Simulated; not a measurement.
# K2Sb2S2, PBE0: a self-consistent calculation at fixed positions

Program: an electronic-structure code (development build), plane waves with its own PAW datasets. The cell is a known structure type with other elements put in, at an estimated volume. It was generated, and needn't be a real material.

## Input

Lengths are in Å, energies in eV and positions fractional. Keys for the starting density, mixing and convergence are left out.

```yaml
crystal:
  lattice:
    - [4.807358, 0.0, 0.0]
    - [0.0, 4.807358, 0.0]
    - [0.0, 0.0, 8.433906]
  atoms:
    - { symbol: K, position: [0.0, 0.5, 0.656] }
    - { symbol: K, position: [0.5, 0.0, 0.344] }
    - { symbol: Sb, position: [0.0, 0.5, 0.196] }
    - { symbol: Sb, position: [0.5, 0.0, 0.804] }
    - { symbol: S, position: [0.0, 0.0, 0.0] }
    - { symbol: S, position: [0.5, 0.5, 0.0] }
kpoints:
  mp_grid: { grid: [2, 2, 1], shift: [0, 0, 0] }
magnetization:
  spin_polarized: false
scf:
  occupations: { method: methfessel_paxton, width: 0.1493 }
hamiltonian:
  pseudopotentials: { kind: paw }
  xc: pbe0
basis:
  ecutwfc: 420
```

## Result

The hybrid ran on the mesh above. Its free energy and density were then corrected to a 4×4×2 mesh, by adding the change that a PBE run showed between the two meshes.

- Free energy: -17858.3385 eV per cell, -2976.3898 eV per atom (its zero depends on the PAW datasets)
- Valence electrons: 60
- k-points at the start of the run: 3
- Spin: not polarised

Electrons near each atom are the smooth valence density's integral over a sphere (radii in Å: K 1.40, Sb 1.40, S 1.32). The spheres may overlap, only waves up to 11 Å⁻¹ are summed, and the values aren't ionic charges.

| Atom | Electrons |
|---|---|
| K 1 | 7.83 |
| K 2 | 7.83 |
| Sb 3 | 12.83 |
| Sb 4 | 12.83 |
| S 5 | 5.09 |
| S 6 | 5.09 |

Long-wave Fourier components of the smooth valence density, as its integral over the cell times exp(-iG·r), in electrons:

| h k l | d, Å | Re | Im |
|---|---|---|---|
| 0 0 1 | 8.434 | 11.1 | 0.00 |
| 0 0 2 | 4.217 | -14.3 | 0.00 |
| 0 1 1 | 4.176 | 0.00 | 10.2 |
| 0 1 -1 | 4.176 | 0.00 | -10.2 |
| 1 0 1 | 4.176 | 0.00 | -10.2 |
| 1 0 -1 | 4.176 | 0.00 | 10.2 |
| 1 1 0 | 3.399 | -24.1 | 0.00 |
| 1 -1 0 | 3.399 | -24.1 | 0.00 |
| 0 1 2 | 3.170 | 0.00 | 21.2 |
| 0 1 -2 | 3.170 | 0.00 | -21.2 |
| 1 0 2 | 3.170 | 0.00 | -21.2 |
| 1 0 -2 | 3.170 | 0.00 | 21.2 |
| 1 1 1 | 3.153 | 5.43 | 0.00 |
| 1 1 -1 | 3.153 | 5.43 | 0.00 |

This state isn't known to be the ground state.
